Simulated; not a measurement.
# TiC5O5, r2SCAN: a self-consistent calculation at fixed positions

Program: an electronic-structure code (development build), plane waves with its own PAW datasets. The system is an isolated atom, molecule or cluster in a periodic box.

## Input

Lengths are in Å, energies in eV and positions fractional. Keys for the starting density, mixing and convergence are left out.

```yaml
crystal:
  lattice:
    - [16.399893, 0.0, 0.0]
    - [0.0, 15.98844, 0.0]
    - [0.0, 0.0, 15.950438]
  atoms:
    - { symbol: Ti, position: [0.50198549, 0.535815834, 0.526457181], spin: 1 }
    - { symbol: C, position: [0.447137032, 0.418718435, 0.567354156] }
    - { symbol: O, position: [0.435004422, 0.3592544, 0.597165221] }
    - { symbol: C, position: [0.465874619, 0.592552425, 0.418020357] }
    - { symbol: O, position: [0.429677358, 0.60660737, 0.360110328] }
    - { symbol: C, position: [0.585670848, 0.600843032, 0.59958613] }
    - { symbol: O, position: [0.635025431, 0.6407456, 0.639889672] }
    - { symbol: C, position: [0.586779393, 0.472395464, 0.467673087] }
    - { symbol: O, position: [0.649758837, 0.441012211, 0.430895919] }
    - { symbol: C, position: [0.398342703, 0.604921783, 0.595233921] }
    - { symbol: O, position: [0.350241163, 0.640664112, 0.629357912] }
kpoints:
  mp_grid: { grid: [1, 1, 1], shift: [0.0, 0.0, 0.0] }
magnetization:
  spin_polarized: true
scf:
  occupations: { method: fermi_dirac }
hamiltonian:
  pseudopotentials: { kind: paw }
  xc: r2scan
basis:
  ecutwfc: 500
```

## Result

- Free energy: -6596.6485 eV per cell, -599.6953 eV per atom (its zero depends on the PAW datasets)
- Energy extrapolated to zero smearing: -6596.5635 eV per cell
- Valence electrons: 62
- k-points at the start of the run: 1
- Spin: collinear
- Total spin moment of the cell: about 2.2 μB

Electrons near each atom are the smooth valence density's integral over a sphere (radii in Å: Ti 1.40, C 1.06, O 0.95). The spheres may overlap, only waves up to 11 Å⁻¹ are summed, and the values aren't ionic charges. The spin moments are the program's own, from other spheres that don't overlap.

| Atom | Electrons | Spin moment, μB |
|---|---|---|
| Ti 1 | 11.47 | 0.63 |
| C 2 | 5.14 | 0.00 |
| O 3 | 6.11 | 0.01 |
| C 4 | 4.98 | 0.01 |
| O 5 | 6.04 | 0.06 |
| C 6 | 4.47 | 0.03 |
| O 7 | 5.86 | 0.09 |
| C 8 | 4.22 | 0.01 |
| O 9 | 5.75 | 0.10 |
| C 10 | 4.90 | 0.00 |
| O 11 | 6.05 | 0.02 |

Long-wave Fourier components of the smooth valence density, as its integral over the cell times exp(-iG·r), in electrons:

| h k l | d, Å | Re | Im |
|---|---|---|---|
| 1 0 0 | 16.400 | -50.7 | -0.46 |
| 0 1 0 | 15.988 | -49.6 | 13.0 |
| 0 0 1 | 15.950 | -50.6 | 10.4 |
| 1 1 0 | 11.448 | 43.2 | -10.7 |
| 1 -1 0 | 11.448 | 38.9 | 8.62 |
| 1 0 1 | 11.434 | 44.0 | -7.98 |
| 1 0 -1 | 11.434 | 39.9 | 6.99 |
| 0 1 1 | 11.292 | 37.6 | -14.6 |
| 0 1 -1 | 11.292 | 45.1 | -2.34 |
| 1 1 1 | 9.301 | -37.3 | 9.31 |
| 1 1 -1 | 9.301 | -35.5 | 6.94 |
| 1 -1 1 | 9.301 | -35.5 | 3.16 |
| 1 -1 -1 | 9.301 | -30.2 | -12.7 |
| 2 0 0 | 8.200 | 24.9 | 3.20 |

This state isn't known to be the ground state.
